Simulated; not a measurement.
# Ba2CaTeO6, PBE: a self-consistent calculation at fixed positions

Program: an electronic-structure code (development build), plane waves with its own PAW datasets. The cell is strained, with displaced atoms. It was generated, and needn't be a real material.

## Input

Lengths are in Å, energies in eV and positions fractional. Keys for the starting density, mixing and convergence are left out.

```yaml
crystal:
  lattice:
    - [0.014499, 4.153853, 4.117306]
    - [4.085193, 0.015146, 4.11666]
    - [4.09491, 4.162924, 0.005429]
  atoms:
    - { symbol: Ba, position: [0.283038, 0.230455, 0.248066] }
    - { symbol: Ba, position: [0.738482, 0.745001, 0.743045] }
    - { symbol: Ca, position: [0.01867, 0.023371, 0.956986] }
    - { symbol: Te, position: [0.510075, 0.538847, 0.483312] }
    - { symbol: O, position: [0.734852, 0.271746, 0.267374] }
    - { symbol: O, position: [0.277005, 0.750477, 0.242719] }
    - { symbol: O, position: [0.268764, 0.739152, 0.743037] }
    - { symbol: O, position: [0.742101, 0.255151, 0.72506] }
    - { symbol: O, position: [0.26439, 0.285896, 0.747165] }
    - { symbol: O, position: [0.756172, 0.695628, 0.288007] }
kpoints:
  mp_grid: { grid: [4, 4, 4], shift: [0.0, 0.5, 0.0] }
magnetization:
  spin_polarized: false
scf:
  occupations: { method: fermi_dirac, width: 0.0453 }
  lower_state_search: "off"
hamiltonian:
  pseudopotentials: { kind: paw }
  xc: pbe
basis:
  ecutwfc: 420
```

## Result

- Free energy: -24106.8449 eV per cell, -2410.6845 eV per atom (its zero depends on the PAW datasets)
- Energy extrapolated to zero smearing: -24106.8449 eV per cell
- Valence electrons: 82
- k-points at the start of the run: 32
- Spin: not polarised

Electrons near each atom are the smooth valence density's integral over a sphere (radii in Å: Ba 1.40, Ca 1.40, Te 1.40, O 0.95). The spheres may overlap, only waves up to 11 Å⁻¹ are summed, and the values aren't ionic charges.

| Atom | Electrons |
|---|---|
| Ba 1 | 7.41 |
| Ba 2 | 7.41 |
| Ca 3 | 9.09 |
| Te 4 | 15.78 |
| O 5 | 5.72 |
| O 6 | 5.72 |
| O 7 | 5.81 |
| O 8 | 5.75 |
| O 9 | 5.71 |
| O 10 | 5.96 |

Long-wave Fourier components of the smooth valence density, as its integral over the cell times exp(-iG·r), in electrons:

| h k l | d, Å | Re | Im |
|---|---|---|---|
| 1 1 1 | 4.766 | -7.39 | 2.67 |
| 0 0 1 | 4.758 | -7.83 | 0.91 |
| 1 0 0 | 4.744 | -8.98 | 0.12 |
| 0 1 0 | 4.743 | -8.08 | 1.57 |
| 1 0 1 | 4.151 | 18.1 | -0.73 |
| 1 1 0 | 4.114 | 17.8 | -6.62 |
| 0 1 1 | 4.083 | 18.0 | -0.81 |
| 2 1 1 | 2.924 | 12.1 | -2.05 |
| 0 1 -1 | 2.920 | 12.0 | -5.35 |
| 1 1 2 | 2.919 | 11.9 | -1.04 |
| 1 -1 0 | 2.902 | 11.5 | -0.03 |
| 1 2 1 | 2.900 | 12.0 | -2.37 |
| 1 0 -1 | 2.896 | 11.4 | -6.22 |
| 2 1 2 | 2.502 | -2.61 | 2.45 |

This state isn't known to be the ground state.
